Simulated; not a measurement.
# O, PBE: a self-consistent calculation at fixed positions

Program: an electronic-structure code (development build), plane waves with its own PAW datasets. The system is an isolated atom, molecule or cluster in a periodic box.

## Input

Lengths are in Å, energies in eV and positions fractional. Keys for the starting density, mixing and convergence are left out.

```yaml
crystal:
  lattice:
    - [8.746692, 0.0, 0.0]
    - [0.0, 7.281254, 0.0]
    - [0.0, 0.0, 5.916902]
  atoms:
    - { symbol: O, position: [0.956344, 0.129252, 0.20671] }
kpoints:
  mp_grid: { grid: [1, 1, 1], shift: [0.0, 0.0, 0.0] }
magnetization:
  spin_polarized: false
scf:
  occupations: { method: fermi_dirac }
  lower_state_search: "off"
hamiltonian:
  pseudopotentials: { kind: paw }
  xc: pbe
basis:
  ecutwfc: 420
```

## Result

- Free energy: -560.3341 eV per cell, -560.3341 eV per atom (its zero depends on the PAW datasets)
- Energy extrapolated to zero smearing: -560.1431 eV per cell
- Valence electrons: 6
- k-points at the start of the run: 1
- Spin: not polarised

Electrons near each atom are the smooth valence density's integral over a sphere (radii in Å: O 0.95). The spheres may overlap, only waves up to 11 Å⁻¹ are summed, and the values aren't ionic charges.

| Atom | Electrons |
|---|---|
| O 1 | 5.00 |

Long-wave Fourier components of the smooth valence density, as its integral over the cell times exp(-iG·r), in electrons:

| h k l | d, Å | Re | Im |
|---|---|---|---|
| 1 0 0 | 8.747 | 5.51 | 1.55 |
| 0 1 0 | 7.281 | 3.86 | -4.07 |
| 0 0 1 | 5.917 | 1.46 | -5.23 |
| 1 1 0 | 5.596 | 4.61 | -2.75 |
| 1 -1 0 | 5.596 | 2.50 | 4.75 |
| 1 0 1 | 4.901 | 2.70 | -4.44 |
| 1 0 -1 | 4.901 | -0.01 | 5.20 |
| 0 1 1 | 4.592 | -2.62 | -4.37 |
| 0 1 -1 | 4.592 | 4.50 | 2.38 |
| 2 0 0 | 4.373 | 4.28 | 2.61 |
| 1 1 1 | 4.066 | -1.28 | -4.71 |
| 1 1 -1 | 4.066 | 3.54 | 3.37 |
| 1 -1 1 | 4.066 | 4.77 | -1.03 |
| 1 -1 -1 | 4.066 | -3.55 | 3.35 |

This state isn't known to be the ground state.
